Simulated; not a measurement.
# Se4Fe4, PBE: a self-consistent calculation at fixed positions

Program: an electronic-structure code (development build), plane waves with its own PAW datasets. The cell is a known structure type with other elements put in, at an estimated volume. It was generated, and needn't be a real material.

## Input

Lengths are in Å, energies in eV and positions fractional. Keys for the starting density, mixing and convergence are left out.

```yaml
crystal:
  lattice:
    - [1.776964, 3.077788, 0.0]
    - [-1.776964, 3.077788, 0.0]
    - [0.0, 0.0, 15.114872]
  atoms:
    - { symbol: Se, position: [0.6667, 0.6666, 0.15] }
    - { symbol: Se, position: [0.6666, 0.6667, 0.85] }
    - { symbol: Fe, position: [0.3333, 0.3334, 0.425], spin: 4.0 }
    - { symbol: Fe, position: [0.3334, 0.3333, 0.575], spin: 4.0 }
    - { symbol: Fe, position: [0.0, 0.0, 0.075], spin: 4.0 }
    - { symbol: Fe, position: [0.0, 0.0, 0.925], spin: 4.0 }
    - { symbol: Se, position: [0.0, 0.0, 0.35] }
    - { symbol: Se, position: [0.0, 0.0, 0.65] }
kpoints:
  mp_grid: { grid: [6, 6, 2], shift: [0.0, 0.0, 0.0] }
magnetization:
  spin_polarized: true
scf:
  occupations: { method: fermi_dirac }
hamiltonian:
  pseudopotentials: { kind: paw }
  xc: pbe
basis:
  ecutwfc: 420
```

## Result

- Free energy: -39796.7877 eV per cell, -4974.5985 eV per atom (its zero depends on the PAW datasets)
- Energy extrapolated to zero smearing: -39796.6113 eV per cell
- Valence electrons: 128
- k-points at the start of the run: 26
- Spin: collinear
- Total spin moment of the cell: about 9.1 μB

Electrons near each atom are the smooth valence density's integral over a sphere (radii in Å: Se 1.40, Fe 1.40). The spheres may overlap, only waves up to 11 Å⁻¹ are summed, and the values aren't ionic charges. The spin moments are the program's own, from other spheres that don't overlap.

| Atom | Electrons | Spin moment, μB |
|---|---|---|
| Se 1 | 15.13 | -0.01 |
| Se 2 | 15.13 | -0.01 |
| Fe 3 | 15.68 | 2.13 |
| Fe 4 | 15.68 | 2.13 |
| Fe 5 | 15.69 | 2.15 |
| Fe 6 | 15.69 | 2.15 |
| Se 7 | 15.13 | -0.01 |
| Se 8 | 15.13 | -0.01 |

Long-wave Fourier components of the smooth valence density, as the integral over the cell of the density times exp(-iG·r), in electrons:

| h k l | d, Å | Re | Im |
|---|---|---|---|
| 0 0 2 | 7.557 | 16.9 | 0.00 |
| 0 0 4 | 3.779 | -55.6 | 0.00 |
| 1 0 0 | 3.078 | 22.6 | -0.89 |
| 0 1 0 | 3.078 | 22.6 | -0.89 |
| 1 1 0 | 3.078 | 22.6 | 0.89 |
| 1 0 1 | 3.016 | 11.3 | 28.8 |
| 1 0 -1 | 3.016 | 11.3 | 28.8 |
| 0 1 1 | 3.016 | 11.3 | 28.8 |
| 0 1 -1 | 3.016 | 11.3 | 28.8 |
| 1 1 1 | 3.016 | 11.3 | -28.8 |
| 1 1 -1 | 3.016 | 11.3 | -28.8 |
| 1 0 2 | 2.850 | 3.27 | -16.8 |
| 1 0 -2 | 2.850 | 3.26 | -16.8 |
| 0 1 2 | 2.850 | 3.26 | -16.8 |

This state isn't known to be the ground state.
